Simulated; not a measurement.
# KLi, PBE: a self-consistent calculation at fixed positions

Program: an electronic-structure code (development build), plane waves with its own PAW datasets. The cell is a known structure type with other elements put in, then strained and with its atoms displaced. It was generated, and needn't be a real material.

## Input

Lengths are in Å, energies in eV and positions fractional. Keys for the starting density, mixing and convergence are left out.

```yaml
crystal:
  lattice:
    - [3.842285, 0.020731, 0.012996]
    - [0.020731, 3.954226, -0.036768]
    - [0.012996, -0.036768, 3.896091]
  atoms:
    - { symbol: K, position: [0.520601, 0.479455, 0.395581] }
    - { symbol: Li, position: [0.034916, 0.974491, 0.932251] }
kpoints:
  mp_grid: { grid: [5, 5, 5], shift: [0.5, 0.5, 0.5] }
magnetization:
  spin_polarized: false
scf:
  occupations: { method: fermi_dirac }
  lower_state_search: "off"
hamiltonian:
  pseudopotentials: { kind: paw }
  xc: pbe
basis:
  ecutwfc: 420
```

## Result

- Free energy: -1741.6824 eV per cell, -870.8412 eV per atom (its zero depends on the PAW datasets)
- Energy extrapolated to zero smearing: -1741.6535 eV per cell
- Valence electrons: 12
- k-points at the start of the run: 63
- Spin: not polarised

Electrons near each atom are the smooth valence density's integral over a sphere (radii in Å: K 1.40, Li 1.40). The spheres may overlap, only waves up to 11 Å⁻¹ are summed, and the values aren't ionic charges.

| Atom | Electrons |
|---|---|
| K 1 | 7.88 |
| Li 2 | 2.47 |

Long-wave Fourier components of the smooth valence density, as its integral over the cell times exp(-iG·r), in electrons:

| h k l | d, Å | Re | Im |
|---|---|---|---|
| 0 1 0 | 3.954 | -4.01 | -0.46 |
| 0 0 1 | 3.896 | -2.94 | -2.83 |
| 1 0 0 | 3.842 | -3.98 | 0.34 |
| 0 1 -1 | 2.801 | 5.73 | -2.83 |
| 1 1 0 | 2.770 | 6.37 | -0.10 |
| 0 1 1 | 2.749 | 4.69 | 4.22 |
| 1 0 1 | 2.745 | 5.66 | 2.68 |
| 1 -1 0 | 2.741 | 6.04 | -1.81 |
| 1 0 -1 | 2.726 | 4.60 | -4.27 |
| 1 1 -1 | 2.266 | -1.52 | 1.51 |
| 1 -1 1 | 2.261 | -1.80 | -1.34 |
| 1 1 1 | 2.249 | -1.41 | -1.65 |
| 1 -1 -1 | 2.223 | -1.09 | 1.70 |
| 0 2 0 | 1.977 | 4.21 | 1.21 |

This state isn't known to be the ground state.
